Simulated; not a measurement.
# Sn3U, r2SCAN with spin-orbit coupling: a self-consistent calculation at fixed positions

Program: an electronic-structure code (development build), plane waves with its own PAW datasets. The cell matches entry 1540808 of the Crystallography Open Database, at 1.006 times its volume per atom.

## Input

Lengths are in Å, energies in eV and positions fractional. Keys for the starting density, mixing and convergence are left out.

```yaml
crystal:
  lattice:
    - [4.619371, 0.0, 0.0]
    - [0.0, 4.619371, 0.0]
    - [0.0, 0.0, 4.619371]
  atoms:
    - { symbol: Sn, position: [0.0, 0.5, 0.5] }
    - { symbol: Sn, position: [0.5, 0.0, 0.5] }
    - { symbol: Sn, position: [0.5, 0.5, 0.0] }
    - { symbol: U, position: [0.0, 0.0, 0.0] }
kpoints:
  mp_grid: { grid: [4, 4, 4], shift: [0.5, 0.5, 0.5] }
magnetization:
  noncollinear: true
  spin_orbit: true
scf:
  occupations: { method: fermi_dirac }
hamiltonian:
  pseudopotentials: { kind: paw_fr }
  xc: r2scan
basis:
  ecutwfc: 500
```

## Result

- Free energy: -32155.4853 eV per cell, -8038.8713 eV per atom (its zero depends on the PAW datasets)
- Energy extrapolated to zero smearing: -32155.4097 eV per cell
- Valence electrons: 56
- k-points at the start of the run: 4
- Spin: spinor wavefunctions, with every site's spin moment under 0.01 μB

Electrons near each atom are the smooth valence density's integral over a sphere (radii in Å: Sn 1.40, U 1.40). The spheres may overlap, only waves up to 11 Å⁻¹ are summed, and the values aren't ionic charges.

| Atom | Electrons |
|---|---|
| Sn 1 | 12.31 |
| Sn 2 | 12.31 |
| Sn 3 | 12.31 |
| U 4 | 10.83 |

Long-wave Fourier components of the smooth valence density, as the integral over the cell of the density times exp(-iG·r), in electrons:

| h k l | d, Å | Re | Im |
|---|---|---|---|
| 0 0 1 | 4.619 | -1.68 | 0.00 |
| 0 1 0 | 4.619 | -1.68 | 0.00 |
| 1 0 0 | 4.619 | -1.68 | 0.00 |
| 0 1 1 | 3.266 | -2.66 | 0.00 |
| 0 1 -1 | 3.266 | -2.66 | 0.00 |
| 1 0 1 | 3.266 | -2.66 | 0.00 |
| 1 0 -1 | 3.266 | -2.66 | 0.00 |
| 1 1 0 | 3.266 | -2.66 | 0.00 |
| 1 -1 0 | 3.266 | -2.66 | 0.00 |
| 1 1 1 | 2.667 | 26.2 | 0.00 |
| 1 1 -1 | 2.667 | 26.2 | 0.00 |
| 1 -1 1 | 2.667 | 26.2 | 0.00 |
| 1 -1 -1 | 2.667 | 26.2 | 0.00 |
| 0 0 2 | 2.310 | 21.8 | 0.00 |

A later search on this cell and these settings reached a lower state, so the state above isn't the ground state. An open f shell has many self-consistent states, and a run often ends in a higher one.
